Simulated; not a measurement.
# CH4, a composed functional: a self-consistent calculation at fixed positions

Program: an electronic-structure code (development build), plane waves with its own PAW datasets. The system is an isolated atom, molecule or cluster in a periodic box.

## Input

Lengths are in Å, energies in eV and positions fractional. Keys for the starting density, mixing and convergence are left out.

```yaml
crystal:
  lattice:
    - [11.406825, 0.0, 0.0]
    - [0.0, 11.467891, 0.0]
    - [0.0, 0.0, 11.539816]
  atoms:
    - { symbol: C, position: [0.501892493, 0.481878706, 0.491735286] }
    - { symbol: H, position: [0.526923926, 0.571647636, 0.500308053] }
    - { symbol: H, position: [0.56935449, 0.428352364, 0.453619884] }
    - { symbol: H, position: [0.43064551, 0.482157838, 0.425682518] }
    - { symbol: H, position: [0.468651259, 0.457178855, 0.574317482] }
kpoints:
  mp_grid: { grid: [1, 1, 1], shift: [0, 0, 0] }
magnetization:
  spin_polarized: false
scf:
  occupations: { method: fixed }
hamiltonian:
  pseudopotentials: { kind: paw }
  xc:
    exchange: pbe
    correlation: pbe
    exx: { coeff: 0.369, omega: 0.294 }
basis:
  ecutwfc: 420
```

## Result

- Free energy: -315.8618 eV per cell, -63.1724 eV per atom (its zero depends on the PAW datasets)
- Valence electrons: 8
- k-points at the start of the run: 1
- Spin: not polarised

Electrons near each atom are the smooth valence density's integral over a sphere (radii in Å: C 1.06, H 0.66). The spheres may overlap, only waves up to 11 Å⁻¹ are summed, and the values aren't ionic charges.

| Atom | Electrons |
|---|---|
| C 1 | 4.64 |
| H 2 | 0.90 |
| H 3 | 0.89 |
| H 4 | 0.85 |
| H 5 | 0.91 |

Long-wave Fourier components of the smooth valence density, as its integral over the cell times exp(-iG·r), in electrons:

| h k l | d, Å | Re | Im |
|---|---|---|---|
| 0 0 1 | 11.540 | -7.50 | -0.47 |
| 0 1 0 | 11.468 | -7.49 | -0.81 |
| 1 0 0 | 11.407 | -7.53 | 0.02 |
| 0 1 1 | 8.134 | 6.95 | 1.18 |
| 0 1 -1 | 8.134 | 7.09 | 0.29 |
| 1 0 1 | 8.113 | 7.08 | 0.35 |
| 1 0 -1 | 8.113 | 7.05 | -0.47 |
| 1 1 0 | 8.087 | 7.06 | 0.76 |
| 1 -1 0 | 8.087 | 7.04 | -0.72 |
| 1 1 1 | 6.623 | -6.58 | -1.07 |
| 1 1 -1 | 6.623 | -6.69 | -0.22 |
| 1 -1 1 | 6.623 | -6.66 | 0.34 |
| 1 -1 -1 | 6.623 | -6.55 | 1.03 |
| 0 0 2 | 5.770 | 6.19 | 0.83 |

This state isn't known to be the ground state.
